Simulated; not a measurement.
# N2CH6, CAM-B3LYP: a self-consistent calculation at fixed positions

Program: an electronic-structure code (development build), plane waves with its own PAW datasets. The system is an isolated atom, molecule or cluster in a periodic box.

## Input

Lengths are in Å, energies in eV and positions fractional. Keys for the starting density, mixing and convergence are left out.

```yaml
crystal:
  lattice:
    - [13.645583, 0.0, 0.0]
    - [0.0, 14.917399, 0.0]
    - [0.0, 0.0, 13.669671]
  atoms:
    - { symbol: "N", position: [0.495260767, 0.550774491, 0.566685503] }
    - { symbol: C, position: [0.511475788, 0.507210735, 0.468267502] }
    - { symbol: "N", position: [0.508913982, 0.410543639, 0.479249646] }
    - { symbol: H, position: [0.422010957, 0.550512226, 0.578732708] }
    - { symbol: H, position: [0.51939803, 0.613968524, 0.55666746] }
    - { symbol: H, position: [0.45124025, 0.527303416, 0.421267292] }
    - { symbol: H, position: [0.577989043, 0.529484234, 0.438863076] }
    - { symbol: H, position: [0.441207962, 0.389269599, 0.453128562] }
    - { symbol: H, position: [0.56152818, 0.386031476, 0.432244333] }
kpoints:
  mp_grid: { grid: [1, 1, 1], shift: [0, 0, 0] }
magnetization:
  spin_polarized: false
scf:
  occupations: { method: fermi_dirac }
hamiltonian:
  pseudopotentials: { kind: paw }
  xc: cam_b3lyp
basis:
  ecutwfc: 420
```

## Result

- Free energy: -1118.4091 eV per cell, -124.2677 eV per atom (its zero depends on the PAW datasets)
- Valence electrons: 20
- k-points at the start of the run: 1
- Spin: not polarised

Electrons near each atom are the smooth valence density's integral over a sphere (radii in Å: N 1.02, C 1.06, H 0.66). The spheres may overlap, only waves up to 11 Å⁻¹ are summed, and the values aren't ionic charges.

| Atom | Electrons |
|---|---|
| N 1 | 5.43 |
| C 2 | 4.80 |
| N 3 | 5.45 |
| H 4 | 0.98 |
| H 5 | 0.99 |
| H 6 | 0.91 |
| H 7 | 0.95 |
| H 8 | 0.93 |
| H 9 | 0.95 |

Long-wave Fourier components of the smooth valence density, as its integral over the cell times exp(-iG·r), in electrons:

| h k l | d, Å | Re | Im |
|---|---|---|---|
| 0 1 0 | 14.917 | -17.9 | -0.94 |
| 0 0 1 | 13.670 | -18.5 | 0.10 |
| 1 0 0 | 13.646 | -19.2 | 0.33 |
| 0 1 1 | 10.078 | 15.0 | 0.93 |
| 0 1 -1 | 10.078 | 17.9 | 1.21 |
| 1 1 0 | 10.069 | 17.4 | 0.64 |
| 1 -1 0 | 10.069 | 16.9 | -1.18 |
| 1 0 1 | 9.657 | 18.1 | -0.48 |
| 1 0 -1 | 9.657 | 17.4 | -0.20 |
| 1 1 1 | 8.107 | -14.9 | -0.55 |
| 1 1 -1 | 8.107 | -17.1 | -0.94 |
| 1 -1 1 | 8.107 | -17.3 | 1.48 |
| 1 -1 -1 | 8.107 | -13.9 | 1.16 |
| 0 2 0 | 7.459 | 12.4 | 0.89 |

This state isn't known to be the ground state.
